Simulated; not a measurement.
# Mn2TaN2, B3LYP: a self-consistent calculation at fixed positions

Program: an electronic-structure code (development build), plane waves with its own PAW datasets. The cell is a crystal's, with a point defect. It was generated, and needn't be a real material.

## Input

Lengths are in Å, energies in eV and positions fractional. Keys for the starting density, mixing and convergence are left out.

```yaml
crystal:
  lattice:
    - [2.712432, 4.720705, 0.01445]
    - [-2.659493, 4.69014, 0.001561]
    - [0.008667, 0.006216, 3.625845]
  atoms:
    - { symbol: Mn, position: [0.312194, 0.388211, 0.429295], spin: 4.5 }
    - { symbol: Mn, position: [0.726637, 0.651319, 0.497302], spin: -4.5 }
    - { symbol: Ta, position: [0.982521, 0.009084, 0.029971] }
    - { symbol: "N", position: [0.5046, 0.518398, 0.007727] }
    - { symbol: "N", position: [0.475057, 0.035288, 0.020505] }
kpoints:
  mp_grid: { grid: [2, 2, 3], shift: [0, 0, 0] }
magnetization:
  spin_polarized: true
scf:
  occupations: { method: fermi_dirac }
hamiltonian:
  pseudopotentials: { kind: paw }
  xc: b3lyp
basis:
  ecutwfc: 420
```

## Result

The hybrid ran on the mesh above. Its free energy and density were then corrected to a 4×4×5 mesh, by adding the change that a BLYP run showed between the two meshes.

- Free energy: -18519.6099 eV per cell, -3703.9220 eV per atom (its zero depends on the PAW datasets)
- Valence electrons: 53
- k-points at the start of the run: 8
- Spin: collinear
- Total spin moment of the cell: about 7.5 μB

Electrons near each atom are the smooth valence density's integral over a sphere (radii in Å: Mn 1.40, Ta 1.40, N 1.02). The spheres may overlap, only waves up to 11 Å⁻¹ are summed, and the values aren't ionic charges. The spin moments are the program's own, from other spheres that don't overlap.

| Atom | Electrons | Spin moment, μB |
|---|---|---|
| Mn 1 | 13.92 | 3.97 |
| Mn 2 | 13.71 | 4.33 |
| Ta 3 | 10.50 | -0.74 |
| N 4 | 4.55 | 0.02 |
| N 5 | 4.50 | 0.04 |

Long-wave Fourier components of the smooth valence density, as its integral over the cell times exp(-iG·r), in electrons:

| h k l | d, Å | Re | Im |
|---|---|---|---|
| 1 1 0 | 4.705 | -3.58 | 3.45 |
| 1 0 0 | 4.688 | -5.83 | 1.28 |
| 0 1 0 | 4.643 | -7.59 | 1.13 |
| 0 0 1 | 3.626 | -6.38 | -7.27 |
| 1 1 1 | 2.877 | 20.0 | -1.02 |
| 1 0 1 | 2.876 | 0.47 | -0.23 |
| 1 1 -1 | 2.867 | 11.8 | -2.23 |
| 0 1 -1 | 2.861 | 21.3 | -5.04 |
| 1 0 -1 | 2.860 | 7.96 | -2.39 |
| 0 1 1 | 2.854 | 15.6 | -0.92 |
| 2 1 0 | 2.722 | 23.1 | -4.86 |
| 1 2 0 | 2.696 | 17.2 | -5.21 |
| 1 -1 0 | 2.686 | 22.9 | 0.08 |
| 2 2 0 | 2.353 | 2.86 | 3.04 |

This state isn't known to be the ground state.
